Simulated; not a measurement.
# Li6LaBi4, a composed functional: a self-consistent calculation at fixed positions

Program: an electronic-structure code (development build), plane waves with its own PAW datasets. The cell is a crystal's, with a point defect. It was generated, and needn't be a real material.

## Input

Lengths are in Å, energies in eV and positions fractional. Keys for the starting density, mixing and convergence are left out.

```yaml
crystal:
  lattice:
    - [7.022446, 4.346336, 0.098204]
    - [-2.223272, 4.142745, 0.06755]
    - [4.647452, 0.241152, 7.502027]
  atoms:
    - { symbol: Li, position: [0.33027, 0.337862, 0.645775] }
    - { symbol: Li, position: [0.889243, 0.742716, 0.597982] }
    - { symbol: Li, position: [0.172767, 0.125114, 0.349578] }
    - { symbol: Li, position: [0.656742, 0.624313, 0.352345] }
    - { symbol: Li, position: [0.24654, 0.678886, 0.505498] }
    - { symbol: Li, position: [0.740716, 0.253381, 0.501718] }
    - { symbol: La, position: [0.995878, 0.016966, 0.016996] }
    - { symbol: Bi, position: [0.024776, 0.632114, 0.257083] }
    - { symbol: Bi, position: [0.559102, 0.119164, 0.262486] }
    - { symbol: Bi, position: [0.472445, 0.862214, 0.767859] }
    - { symbol: Bi, position: [0.994902, 0.350462, 0.732334] }
kpoints:
  mp_grid: { grid: [3, 4, 3], shift: [0.5, 0.0, 0.5] }
magnetization:
  spin_polarized: false
scf:
  occupations: { method: fermi_dirac }
  lower_state_search: "off"
hamiltonian:
  pseudopotentials: { kind: paw }
  xc: { exchange: rpw86, correlation: lda }
basis:
  ecutwfc: 420
```

## Result

- Free energy: -57950.4706 eV per cell, -5268.2246 eV per atom (its zero depends on the PAW datasets)
- Energy extrapolated to zero smearing: -57950.3710 eV per cell
- Valence electrons: 89
- k-points at the start of the run: 19
- Spin: not polarised

Electrons near each atom are the smooth valence density's integral over a sphere (radii in Å: Li 1.40, La 1.40, Bi 1.40). The spheres may overlap, only waves up to 11 Å⁻¹ are summed, and the values aren't ionic charges.

| Atom | Electrons |
|---|---|
| Li 1 | 2.82 |
| Li 2 | 2.78 |
| Li 3 | 2.62 |
| Li 4 | 2.81 |
| Li 5 | 2.54 |
| Li 6 | 2.51 |
| La 7 | 8.23 |
| Bi 8 | 13.08 |
| Bi 9 | 12.99 |
| Bi 10 | 12.86 |
| Bi 11 | 13.06 |

Long-wave Fourier components of the smooth valence density, as its integral over the cell times exp(-iG·r), in electrons:

| h k l | d, Å | Re | Im |
|---|---|---|---|
| 0 0 1 | 7.483 | -4.89 | -1.61 |
| 1 0 1 | 7.289 | 11.1 | -1.44 |
| 1 0 0 | 7.151 | 10.2 | 0.40 |
| 0 1 0 | 4.512 | 5.36 | -0.53 |
| 0 1 -1 | 4.441 | 8.20 | 2.73 |
| 1 0 2 | 4.311 | 5.47 | -7.01 |
| 1 0 -1 | 4.225 | -0.85 | 0.57 |
| 1 1 0 | 4.189 | -15.2 | 0.38 |
| 2 0 1 | 4.121 | -9.34 | 3.75 |
| 1 -1 1 | 3.974 | -18.6 | 4.25 |
| 0 0 2 | 3.741 | -30.0 | 1.05 |
| 1 1 1 | 3.713 | 32.1 | -4.58 |
| 2 0 2 | 3.645 | -24.2 | 6.46 |
| 1 1 -1 | 3.600 | -22.3 | -0.45 |

This state isn't known to be the ground state.
